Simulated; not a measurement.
# RbF, PBE: a self-consistent calculation at fixed positions

Program: an electronic-structure code (development build), plane waves with its own PAW datasets. The system is an isolated atom, molecule or cluster in a periodic box.

## Input

Lengths are in Å, energies in eV and positions fractional. Keys for the starting density, mixing and convergence are left out.

```yaml
crystal:
  lattice:
    - [6.001748, 0.0, 0.0]
    - [0.0, 11.292471, 0.0]
    - [0.0, 0.0, 9.585504]
  atoms:
    - { symbol: Rb, position: [0.553183, 0.481246, 0.867648] }
    - { symbol: F, position: [0.668893, 0.244622, 0.965068] }
kpoints:
  mp_grid: { grid: [1, 1, 1], shift: [0.0, 0.0, 0.0] }
magnetization:
  spin_polarized: false
scf:
  occupations: { method: fermi_dirac }
  lower_state_search: "off"
hamiltonian:
  pseudopotentials: { kind: paw }
  xc: pbe
basis:
  ecutwfc: 420
```

## Result

- Free energy: -4075.4962 eV per cell, -2037.7481 eV per atom (its zero depends on the PAW datasets)
- Energy extrapolated to zero smearing: -4075.4924 eV per cell
- Valence electrons: 16
- k-points at the start of the run: 1
- Spin: not polarised

Electrons near each atom are the smooth valence density's integral over a sphere (radii in Å: Rb 1.40, F 0.96). The spheres may overlap, only waves up to 11 Å⁻¹ are summed, and the values aren't ionic charges.

| Atom | Electrons |
|---|---|
| Rb 1 | 7.41 |
| F 2 | 6.59 |

Long-wave Fourier components of the smooth valence density, as its integral over the cell times exp(-iG·r), in electrons:

| h k l | d, Å | Re | Im |
|---|---|---|---|
| 0 1 0 | 11.293 | -7.49 | -8.51 |
| 0 0 1 | 9.585 | 12.5 | 7.30 |
| 0 1 1 | 7.308 | -2.44 | -13.0 |
| 0 1 -1 | 7.308 | -6.86 | -2.43 |
| 1 0 0 | 6.002 | -9.98 | 8.46 |
| 0 2 0 | 5.646 | -0.49 | 1.09 |
| 1 1 0 | 5.300 | 12.4 | 2.12 |
| 1 -1 0 | 5.300 | -0.25 | -6.04 |
| 1 0 1 | 5.087 | -10.2 | 2.02 |
| 1 0 -1 | 5.087 | -4.49 | 12.5 |
| 0 2 1 | 4.865 | -3.42 | 3.63 |
| 0 2 -1 | 4.865 | -1.55 | -2.49 |
| 0 0 2 | 4.793 | 5.49 | 9.14 |
| 1 1 1 | 4.638 | 9.89 | 8.17 |

This state isn't known to be the ground state.
